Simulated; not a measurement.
# BeCo, PBE: a self-consistent calculation at fixed positions

Program: an electronic-structure code (development build), plane waves with its own PAW datasets. The cell matches entry 9008806 of the Crystallography Open Database, at 1.001 times its volume per atom.

## Input

Lengths are in Å, energies in eV and positions fractional. Keys for the starting density, mixing and convergence are left out.

```yaml
crystal:
  lattice:
    - [2.60716, 0.0, 0.0]
    - [0.0, 2.60716, 0.0]
    - [0.0, 0.0, 2.60716]
  atoms:
    - { symbol: Be, position: [0.0, 0.0, 0.0] }
    - { symbol: Co, position: [0.5, 0.5, 0.5] }
kpoints:
  mp_grid: { grid: [7, 7, 7], shift: [0.0, 0.0, 0.0] }
magnetization:
  spin_polarized: false
scf:
  occupations: { method: fermi_dirac }
  lower_state_search: "off"
hamiltonian:
  pseudopotentials: { kind: paw }
  xc: pbe
basis:
  ecutwfc: 420
```

## Result

- Free energy: -5219.5434 eV per cell, -2609.7717 eV per atom (its zero depends on the PAW datasets)
- Energy extrapolated to zero smearing: -5219.5093 eV per cell
- Valence electrons: 19
- k-points at the start of the run: 20
- Spin: not polarised

Electrons near each atom are the smooth valence density's integral over a sphere (radii in Å: Be 1.31, Co 1.39). The spheres may overlap, only waves up to 11 Å⁻¹ are summed, and the values aren't ionic charges.

| Atom | Electrons |
|---|---|
| Be 1 | 2.59 |
| Co 2 | 17.13 |

Long-wave Fourier components of the smooth valence density, as its integral over the cell times exp(-iG·r), in electrons:

| h k l | d, Å | Re | Im |
|---|---|---|---|
| 0 0 1 | 2.607 | -11.2 | 0.00 |
| 0 1 0 | 2.607 | -11.2 | 0.00 |
| 1 0 0 | 2.607 | -11.2 | 0.00 |
| 0 1 1 | 1.843 | 8.84 | 0.00 |
| 0 1 -1 | 1.843 | 8.84 | 0.00 |
| 1 0 1 | 1.843 | 8.84 | 0.00 |
| 1 0 -1 | 1.843 | 8.84 | 0.00 |
| 1 1 0 | 1.843 | 8.84 | 0.00 |
| 1 -1 0 | 1.843 | 8.84 | 0.00 |
| 1 1 1 | 1.505 | -7.18 | 0.00 |
| 1 1 -1 | 1.505 | -7.18 | 0.00 |
| 1 -1 1 | 1.505 | -7.18 | 0.00 |
| 1 -1 -1 | 1.505 | -7.18 | 0.00 |
| 0 0 2 | 1.304 | 5.74 | 0.00 |

This state isn't known to be the ground state.
